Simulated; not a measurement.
# S8PbMo6, a composed functional: a self-consistent calculation at fixed positions

Program: an electronic-structure code (development build), plane waves with its own PAW datasets. The cell is disordered. It was generated, and needn't be a real material.

## Input

Lengths are in Å, energies in eV and positions fractional. Keys for the starting density, mixing and convergence are left out.

```yaml
crystal:
  lattice:
    - [7.478672, -1.475367, -0.865984]
    - [-0.56403, 6.668019, -0.001768]
    - [0.469163, -0.289861, 6.299877]
  atoms:
    - { symbol: S, position: [0.109609, 0.161016, 0.133052] }
    - { symbol: S, position: [0.642021, 0.232794, 0.581898] }
    - { symbol: S, position: [0.599762, 0.134344, 0.947984] }
    - { symbol: S, position: [0.874698, 0.098184, 0.796264] }
    - { symbol: S, position: [0.119009, 0.709757, 0.151158] }
    - { symbol: S, position: [0.102308, 0.908115, 0.83545] }
    - { symbol: S, position: [0.192109, 0.288223, 0.769989] }
    - { symbol: S, position: [0.444119, 0.391893, 0.031179] }
    - { symbol: Pb, position: [0.081497, 0.577275, 0.557019] }
    - { symbol: Mo, position: [0.443263, 0.501417, 0.455424] }
    - { symbol: Mo, position: [0.394309, 0.741359, 0.870063] }
    - { symbol: Mo, position: [0.781233, 0.447232, 0.230162] }
    - { symbol: Mo, position: [0.282508, 0.02291, 0.466283] }
    - { symbol: Mo, position: [0.733163, 0.893638, 0.24787] }
    - { symbol: Mo, position: [0.757266, 0.632495, 0.796466] }
kpoints:
  mp_grid: { grid: [3, 3, 3], shift: [0.0, 0.0, 0.5] }
magnetization:
  spin_polarized: false
scf:
  occupations: { method: cold, width: 0.087 }
  lower_state_search: "off"
hamiltonian:
  pseudopotentials: { kind: paw }
  xc:
    exchange: { pbe: { weight: 1.0, kappa: 0.866, mu: 0.125 } }
    correlation: lda
basis:
  ecutwfc: 420
```

## Result

- Free energy: -48644.3031 eV per cell, -3242.9535 eV per atom (its zero depends on the PAW datasets)
- Energy extrapolated to zero smearing: -48644.3062 eV per cell
- Valence electrons: 146
- k-points at the start of the run: 14
- Spin: not polarised

Electrons near each atom are the smooth valence density's integral over a sphere (radii in Å: S 1.32, Pb 1.40, Mo 1.40). The spheres may overlap, only waves up to 11 Å⁻¹ are summed, and the values aren't ionic charges.

| Atom | Electrons |
|---|---|
| S 1 | 5.18 |
| S 2 | 5.24 |
| S 3 | 5.32 |
| S 4 | 5.25 |
| S 5 | 5.24 |
| S 6 | 5.39 |
| S 7 | 5.34 |
| S 8 | 5.29 |
| Pb 9 | 12.17 |
| Mo 10 | 12.22 |
| Mo 11 | 12.27 |
| Mo 12 | 12.26 |
| Mo 13 | 12.20 |
| Mo 14 | 12.06 |
| Mo 15 | 12.20 |

Long-wave Fourier components of the smooth valence density, as its integral over the cell times exp(-iG·r), in electrons:

| h k l | d, Å | Re | Im |
|---|---|---|---|
| 1 0 0 | 7.370 | -6.50 | 1.00 |
| 0 1 0 | 6.423 | -13.1 | 12.3 |
| 0 0 1 | 6.308 | -5.06 | 3.84 |
| 1 -1 0 | 5.681 | 3.41 | -9.19 |
| 1 0 -1 | 4.909 | -10.7 | 12.0 |
| 1 0 1 | 4.684 | 10.1 | 12.7 |
| 0 1 -1 | 4.650 | 14.1 | 5.95 |
| 0 1 1 | 4.365 | 0.89 | 2.16 |
| 1 1 0 | 4.291 | 3.50 | -5.32 |
| 1 -1 1 | 4.262 | -0.07 | 5.35 |
| 1 -1 -1 | 4.181 | 6.15 | 10.1 |
| 2 0 0 | 3.685 | -18.9 | -0.18 |
| 1 1 -1 | 3.669 | 0.83 | -7.56 |
| 2 -1 0 | 3.662 | -6.68 | -3.01 |

This state isn't known to be the ground state.
